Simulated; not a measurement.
# Co2Ge2Ce2, PBE +U: a self-consistent calculation at fixed positions

Program: an electronic-structure code (development build), plane waves with its own PAW datasets. The cell matches entry 1528193 of the Crystallography Open Database, at 0.963 times its volume per atom.

## Input

Lengths are in Å, energies in eV and positions fractional. Keys for the starting density, mixing and convergence are left out.

```yaml
crystal:
  lattice:
    - [4.11763681, 0.0, 0.0]
    - [0.0, 4.11763681, 0.0]
    - [0.0, 0.0, 6.77879538]
  atoms:
    - { symbol: Co, position: [0.0, 0.0, 0.0], spin: 3.0 }
    - { symbol: Co, position: [0.5, 0.5, 0.0], spin: -3.0 }
    - { symbol: Ge, position: [0.0, 0.5, 0.83], spin: 0.0 }
    - { symbol: Ge, position: [0.5, 0.0, 0.17], spin: 0.0 }
    - { symbol: Ce, position: [0.0, 0.5, 0.33], spin: 1.0 }
    - { symbol: Ce, position: [0.5, 0.0, 0.67], spin: -1.0 }
kpoints:
  mp_grid: { grid: [5, 5, 3], shift: [0.0, 0.0, 0.5] }
magnetization:
  spin_polarized: true
scf:
  occupations: { method: fermi_dirac }
hamiltonian:
  pseudopotentials: { kind: paw }
  xc: pbe
  hubbard:
    projectors: all-electron-ortho-atomic
    sites:
      - { species: Ce, l: f, u_eff: 6.92 }
      - { species: Co, l: d, u_eff: 3.02 }
basis:
  ecutwfc: 420
```

## Result

- Free energy: -31990.8514 eV per cell, -5331.8086 eV per atom (its zero depends on the PAW datasets)
- Energy extrapolated to zero smearing: -31990.7861 eV per cell
- Valence electrons: 86
- k-points at the start of the run: 18
- Spin: collinear
- Total spin moment of the cell: about 0.4 μB

Electrons near each atom are the smooth valence density's integral over a sphere (radii in Å: Co 1.39, Ge 1.40, Ce 1.40). The spheres may overlap, only waves up to 11 Å⁻¹ are summed, and the values aren't ionic charges. The spin moments are the program's own, from other spheres that don't overlap.

| Atom | Electrons | Spin moment, μB |
|---|---|---|
| Co 1 | 16.89 | 1.47 |
| Co 2 | 16.94 | -1.17 |
| Ge 3 | 13.33 | 0.00 |
| Ge 4 | 13.33 | 0.00 |
| Ce 5 | 9.44 | 1.00 |
| Ce 6 | 9.44 | -0.98 |

Long-wave Fourier components of the smooth valence density, as its integral over the cell times exp(-iG·r), in electrons:

| h k l | d, Å | Re | Im |
|---|---|---|---|
| 0 0 1 | 6.779 | 35.0 | 0.00 |
| 0 1 0 | 4.118 | -0.04 | 0.00 |
| 1 0 0 | 4.118 | -0.04 | 0.00 |
| 0 1 1 | 3.519 | -0.04 | -8.32 |
| 0 1 -1 | 3.519 | -0.04 | 8.32 |
| 1 0 1 | 3.519 | -0.04 | 8.32 |
| 1 0 -1 | 3.519 | -0.04 | -8.32 |
| 0 0 2 | 3.389 | 9.34 | 0.00 |
| 1 1 0 | 2.912 | -2.81 | 0.00 |
| 1 -1 0 | 2.912 | -2.81 | 0.00 |
| 1 1 1 | 2.675 | 18.6 | 0.00 |
| 1 1 -1 | 2.675 | 18.6 | 0.00 |
| 1 -1 1 | 2.675 | 18.6 | 0.00 |
| 1 -1 -1 | 2.675 | 18.6 | 0.00 |

A later search on this cell and these settings reached a state 1.4 meV per atom lower, so the state above isn't the ground state. An open f shell has many self-consistent states, and a run often ends in a higher one.
